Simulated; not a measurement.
# Zn7Sc7, PBEsol: a self-consistent calculation at fixed positions

Program: an electronic-structure code (development build), plane waves with its own PAW datasets. The cell is a slab in vacuum. It was generated, and needn't be a real material.

## Input

Lengths are in Å, energies in eV and positions fractional. Keys for the starting density, mixing and convergence are left out.

```yaml
crystal:
  lattice:
    - [3.306035, 0.0, 0.0]
    - [-0.000345, 3.310458, 0.0]
    - [0.0, 0.0, 38.70057047]
  atoms:
    - { symbol: Zn, position: [0.538484, 0.461347, 0.21963501] }
    - { symbol: Zn, position: [0.496403, 0.528242, 0.30762314] }
    - { symbol: Zn, position: [0.494669, 0.455857, 0.39056645] }
    - { symbol: Zn, position: [0.544597, 0.571264, 0.48005066] }
    - { symbol: Zn, position: [0.510232, 0.485955, 0.56323738] }
    - { symbol: Zn, position: [0.474469, 0.506162, 0.64947176] }
    - { symbol: Zn, position: [0.515864, 0.459692, 0.73443998] }
    - { symbol: Sc, position: [0.074444, 0.947025, 0.26700298] }
    - { symbol: Sc, position: [0.070235, 0.974064, 0.34875308] }
    - { symbol: Sc, position: [0.998061, 0.006756, 0.43897701] }
    - { symbol: Sc, position: [0.995501, 0.987793, 0.52191161] }
    - { symbol: Sc, position: [0.015579, 0.977756, 0.61065848] }
    - { symbol: Sc, position: [0.976334, 0.037146, 0.69576545] }
    - { symbol: Sc, position: [0.944116, 0.012708, 0.780365] }
kpoints:
  mp_grid: { grid: [5, 5, 1], shift: [0.0, 0.5, 0.0] }
magnetization:
  spin_polarized: false
scf:
  occupations: { method: fermi_dirac, width: 0.0161 }
  lower_state_search: "off"
hamiltonian:
  pseudopotentials: { kind: paw }
  xc: pbesol
efield:
  axis: 3
  dipole_correction: true
basis:
  ecutwfc: 420
```

## Result

- Free energy: -37747.9243 eV per cell, -2696.2803 eV per atom (its zero depends on the PAW datasets)
- Energy extrapolated to zero smearing: -37747.9175 eV per cell
- Valence electrons: 161
- k-points at the start of the run: 13
- Spin: not polarised

Electrons near each atom are the smooth valence density's integral over a sphere (radii in Å: Zn 1.40, Sc 1.40). The spheres may overlap, only waves up to 11 Å⁻¹ are summed, and the values aren't ionic charges.

| Atom | Electrons |
|---|---|
| Zn 1 | 10.97 |
| Zn 2 | 11.49 |
| Zn 3 | 11.33 |
| Zn 4 | 11.46 |
| Zn 5 | 11.34 |
| Zn 6 | 11.40 |
| Zn 7 | 11.43 |
| Sc 8 | 9.57 |
| Sc 9 | 9.61 |
| Sc 10 | 9.51 |
| Sc 11 | 9.57 |
| Sc 12 | 9.54 |
| Sc 13 | 9.58 |
| Sc 14 | 9.39 |

Long-wave Fourier components of the smooth valence density, as its integral over the cell times exp(-iG·r), in electrons:

| h k l | d, Å | Re | Im |
|---|---|---|---|
| 0 0 1 | 38.701 | -80.9 | -0.14 |
| 0 0 2 | 19.350 | -25.4 | -0.41 |
| 0 0 3 | 12.900 | 16.8 | 0.46 |
| 0 0 4 | 9.675 | 20.5 | -0.34 |
| 0 0 5 | 7.740 | -2.86 | 1.41 |
| 0 0 6 | 6.450 | -8.85 | -0.70 |
| 0 0 7 | 5.529 | -8.93 | -3.08 |
| 0 0 8 | 4.838 | 5.99 | 2.47 |
| 0 0 9 | 4.300 | 6.78 | 3.60 |
| 0 0 10 | 3.870 | 1.27 | -1.83 |
| 0 0 11 | 3.518 | -0.89 | -10.2 |
| 0 1 0 | 3.311 | -13.6 | 0.65 |
| 1 0 0 | 3.306 | -16.0 | 0.99 |
| 0 1 1 | 3.298 | 11.6 | 3.78 |

This state isn't known to be the ground state.
